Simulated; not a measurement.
# Ca4H4Cl4, a composed functional: a self-consistent calculation at fixed positions

Program: an electronic-structure code (development build), plane waves with its own PAW datasets. The cell is disordered. It was generated, and needn't be a real material.

## Input

Lengths are in Å, energies in eV and positions fractional. Keys for the starting density, mixing and convergence are left out.

```yaml
crystal:
  lattice:
    - [5.451522, -0.666021, -0.909857]
    - [-0.29969, 6.998574, 0.899896]
    - [0.533401, 1.032775, 6.105625]
  atoms:
    - { symbol: Ca, position: [0.051404, 0.418185, 0.702937] }
    - { symbol: Ca, position: [0.189153, 0.882123, 0.817232] }
    - { symbol: Ca, position: [0.619257, 0.722398, 0.59732] }
    - { symbol: Ca, position: [0.752574, 0.000993, 0.075165] }
    - { symbol: H, position: [0.787995, 0.586915, 0.981534] }
    - { symbol: H, position: [0.712451, 0.228994, 0.52076] }
    - { symbol: H, position: [0.443912, 0.462268, 0.925445] }
    - { symbol: H, position: [0.877287, 0.077282, 0.437778] }
    - { symbol: Cl, position: [0.455382, 0.535716, 0.209571] }
    - { symbol: Cl, position: [0.14595, 0.811645, 0.364875] }
    - { symbol: Cl, position: [0.516521, 0.284621, 0.731561] }
    - { symbol: Cl, position: [0.378976, 0.156771, 0.388723] }
kpoints:
  mp_grid: { grid: [4, 3, 3], shift: [0.0, 0.5, 0.0] }
magnetization:
  spin_polarized: false
scf:
  occupations: { method: fermi_dirac }
  lower_state_search: "off"
hamiltonian:
  pseudopotentials: { kind: paw }
  xc: { exchange: b88, correlation: pbe }
basis:
  ecutwfc: 420
```

## Result

- Free energy: -11685.3520 eV per cell, -973.7793 eV per atom (its zero depends on the PAW datasets)
- Energy extrapolated to zero smearing: -11685.2843 eV per cell
- Valence electrons: 72
- k-points at the start of the run: 19
- Spin: not polarised

Electrons near each atom are the smooth valence density's integral over a sphere (radii in Å: Ca 1.40, H 0.66, Cl 1.28). The spheres may overlap, only waves up to 11 Å⁻¹ are summed, and the values aren't ionic charges.

| Atom | Electrons |
|---|---|
| Ca 1 | 8.40 |
| Ca 2 | 8.41 |
| Ca 3 | 8.44 |
| Ca 4 | 8.38 |
| H 5 | 0.55 |
| H 6 | 0.51 |
| H 7 | 0.55 |
| H 8 | 0.57 |
| Cl 9 | 6.20 |
| Cl 10 | 6.25 |
| Cl 11 | 6.28 |
| Cl 12 | 6.29 |

Long-wave Fourier components of the smooth valence density, as its integral over the cell times exp(-iG·r), in electrons:

| h k l | d, Å | Re | Im |
|---|---|---|---|
| 0 1 0 | 6.679 | 3.51 | 4.77 |
| 0 0 1 | 5.949 | -6.05 | 8.42 |
| 1 0 0 | 5.469 | -7.16 | -3.94 |
| 0 1 1 | 5.209 | 6.58 | -6.10 |
| 1 -1 0 | 4.610 | 2.68 | -1.88 |
| 1 -1 -1 | 4.132 | -3.32 | 10.3 |
| 1 0 -1 | 4.125 | 1.12 | -0.60 |
| 0 1 -1 | 3.938 | 2.66 | 4.81 |
| 1 0 1 | 3.934 | 4.27 | 8.96 |
| 1 1 0 | 3.933 | 3.83 | 4.30 |
| 1 1 1 | 3.492 | 14.0 | 0.82 |
| 0 2 0 | 3.340 | 0.47 | 6.49 |
| 0 2 1 | 3.328 | 1.67 | -3.09 |
| 1 -1 1 | 3.296 | 1.97 | -1.00 |

This state isn't known to be the ground state.
